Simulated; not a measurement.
# Pd12As4, a composed functional: a self-consistent calculation at fixed positions

Program: an electronic-structure code (development build), plane waves with its own PAW datasets. The cell is a known structure type with other elements put in, then strained and with its atoms displaced. It was generated, and needn't be a real material.

## Input

Lengths are in Å, energies in eV and positions fractional. Keys for the starting density, mixing and convergence are left out.

```yaml
crystal:
  lattice:
    - [6.031839, -0.009817, -0.026214]
    - [-0.01224, 7.470014, 0.017965]
    - [-0.02268, 0.012466, 5.208321]
  atoms:
    - { symbol: Pd, position: [0.01623, 0.252375, 0.873563] }
    - { symbol: Pd, position: [0.474784, 0.750378, 0.373151] }
    - { symbol: Pd, position: [0.529113, 0.248086, 0.628364] }
    - { symbol: Pd, position: [0.977204, 0.751415, 0.134648] }
    - { symbol: As, position: [0.882899, 0.253833, 0.456568] }
    - { symbol: As, position: [0.615861, 0.744087, 0.949703] }
    - { symbol: As, position: [0.389143, 0.249075, 0.044614] }
    - { symbol: As, position: [0.10396, 0.74682, 0.550185] }
    - { symbol: Pd, position: [0.169525, 0.065857, 0.338812] }
    - { symbol: Pd, position: [0.33001, 0.941608, 0.83531] }
    - { symbol: Pd, position: [0.666671, 0.439692, 0.163347] }
    - { symbol: Pd, position: [0.823349, 0.565467, 0.659407] }
    - { symbol: Pd, position: [0.824485, 0.937196, 0.658449] }
    - { symbol: Pd, position: [0.673471, 0.061677, 0.162649] }
    - { symbol: Pd, position: [0.317744, 0.561713, 0.847805] }
    - { symbol: Pd, position: [0.17679, 0.436714, 0.331579] }
kpoints:
  mp_grid: { grid: [3, 3, 4], shift: [0.0, 0.0, 0.5] }
magnetization:
  spin_polarized: false
scf:
  occupations: { method: fermi_dirac }
  lower_state_search: "off"
hamiltonian:
  pseudopotentials: { kind: paw }
  xc: { exchange: rpw86, correlation: vwn5 }
basis:
  ecutwfc: 420
```

## Result

- Free energy: -104540.7829 eV per cell, -6533.7989 eV per atom (its zero depends on the PAW datasets)
- Energy extrapolated to zero smearing: -104540.7074 eV per cell
- Valence electrons: 276
- k-points at the start of the run: 18
- Spin: not polarised

Electrons near each atom are the smooth valence density's integral over a sphere (radii in Å: Pd 1.40, As 1.40). The spheres may overlap, only waves up to 11 Å⁻¹ are summed, and the values aren't ionic charges.

| Atom | Electrons |
|---|---|
| Pd 1 | 17.52 |
| Pd 2 | 17.48 |
| Pd 3 | 17.55 |
| Pd 4 | 17.55 |
| As 5 | 15.02 |
| As 6 | 14.95 |
| As 7 | 15.01 |
| As 8 | 15.04 |
| Pd 9 | 17.57 |
| Pd 10 | 17.56 |
| Pd 11 | 17.64 |
| Pd 12 | 17.67 |
| Pd 13 | 17.61 |
| Pd 14 | 17.60 |
| Pd 15 | 17.60 |
| Pd 16 | 17.59 |

Long-wave Fourier components of the smooth valence density, as the integral over the cell of the density times exp(-iG·r), in electrons:

| h k l | d, Å | Re | Im |
|---|---|---|---|
| 0 1 0 | 7.470 | -0.82 | -0.27 |
| 1 0 0 | 6.032 | -0.02 | 1.91 |
| 0 0 1 | 5.208 | -0.08 | -0.58 |
| 1 -1 0 | 4.700 | -0.05 | -0.29 |
| 1 1 0 | 4.685 | -0.46 | 1.71 |
| 0 1 1 | 4.282 | -11.0 | 0.09 |
| 0 1 -1 | 4.263 | 8.12 | -1.62 |
| 1 0 -1 | 3.959 | -21.5 | -2.46 |
| 1 0 1 | 3.925 | -24.5 | -2.07 |
| 0 2 0 | 3.735 | -22.9 | -1.69 |
| 1 -1 -1 | 3.506 | 13.1 | 3.69 |
| 1 1 -1 | 3.490 | -14.3 | 1.75 |
| 1 1 1 | 3.477 | -12.5 | -0.78 |
| 1 -1 1 | 3.473 | 14.6 | -0.82 |

This state isn't known to be the ground state.
